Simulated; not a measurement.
# Li2Co4, PBE: a self-consistent calculation at fixed positions

Program: an electronic-structure code (development build), plane waves with its own PAW datasets. The cell is a known structure type with other elements put in, then strained and with its atoms displaced. It was generated, and needn't be a real material.

## Input

Lengths are in Å, energies in eV and positions fractional. Keys for the starting density, mixing and convergence are left out.

```yaml
crystal:
  lattice:
    - [0.058791, 3.121414, 3.008614]
    - [3.073618, -0.027161, 3.094565]
    - [3.051748, 3.185496, -0.005291]
  atoms:
    - { symbol: Li, position: [0.976634, 0.020387, 0.014771] }
    - { symbol: Li, position: [0.235358, 0.276488, 0.251685] }
    - { symbol: Co, position: [0.633788, 0.614279, 0.642282] }
    - { symbol: Co, position: [0.109822, 0.637477, 0.607906] }
    - { symbol: Co, position: [0.61695, 0.620419, 0.127676] }
    - { symbol: Co, position: [0.640466, 0.131243, 0.580226] }
kpoints:
  mp_grid: { grid: [5, 5, 5], shift: [0.5, 0.0, 0.0] }
magnetization:
  spin_polarized: false
scf:
  occupations: { method: fermi_dirac }
  lower_state_search: "off"
hamiltonian:
  pseudopotentials: { kind: paw }
  xc: pbe
basis:
  ecutwfc: 420
```

## Result

- Free energy: -20910.4361 eV per cell, -3485.0727 eV per atom (its zero depends on the PAW datasets)
- Energy extrapolated to zero smearing: -20910.2639 eV per cell
- Valence electrons: 74
- k-points at the start of the run: 63
- Spin: not polarised

Electrons near each atom are the smooth valence density's integral over a sphere (radii in Å: Li 1.40, Co 1.39). The spheres may overlap, only waves up to 11 Å⁻¹ are summed, and the values aren't ionic charges.

| Atom | Electrons |
|---|---|
| Li 1 | 3.55 |
| Li 2 | 3.50 |
| Co 3 | 17.81 |
| Co 4 | 17.97 |
| Co 5 | 17.84 |
| Co 6 | 17.74 |

Long-wave Fourier components of the smooth valence density, as its integral over the cell times exp(-iG·r), in electrons:

| h k l | d, Å | Re | Im |
|---|---|---|---|
| 0 1 0 | 3.612 | -18.1 | 16.4 |
| 0 0 1 | 3.575 | -19.5 | 13.6 |
| 1 1 1 | 3.571 | -12.7 | -21.3 |
| 1 0 0 | 3.480 | -14.9 | 19.2 |
| 1 0 1 | 3.166 | -2.79 | 0.05 |
| 1 1 0 | 3.052 | 2.68 | 0.10 |
| 0 1 1 | 3.032 | -3.38 | -0.42 |
| 0 1 -1 | 2.231 | 3.34 | 2.38 |
| 1 1 2 | 2.204 | 2.13 | 7.90 |
| 1 2 1 | 2.181 | 3.04 | -0.02 |
| 1 -1 0 | 2.176 | 3.11 | -1.41 |
| 2 1 1 | 2.166 | 3.40 | 1.10 |
| 1 0 -1 | 2.123 | 2.32 | -3.24 |
| 1 0 2 | 1.912 | 14.4 | 13.0 |

This state isn't known to be the ground state.
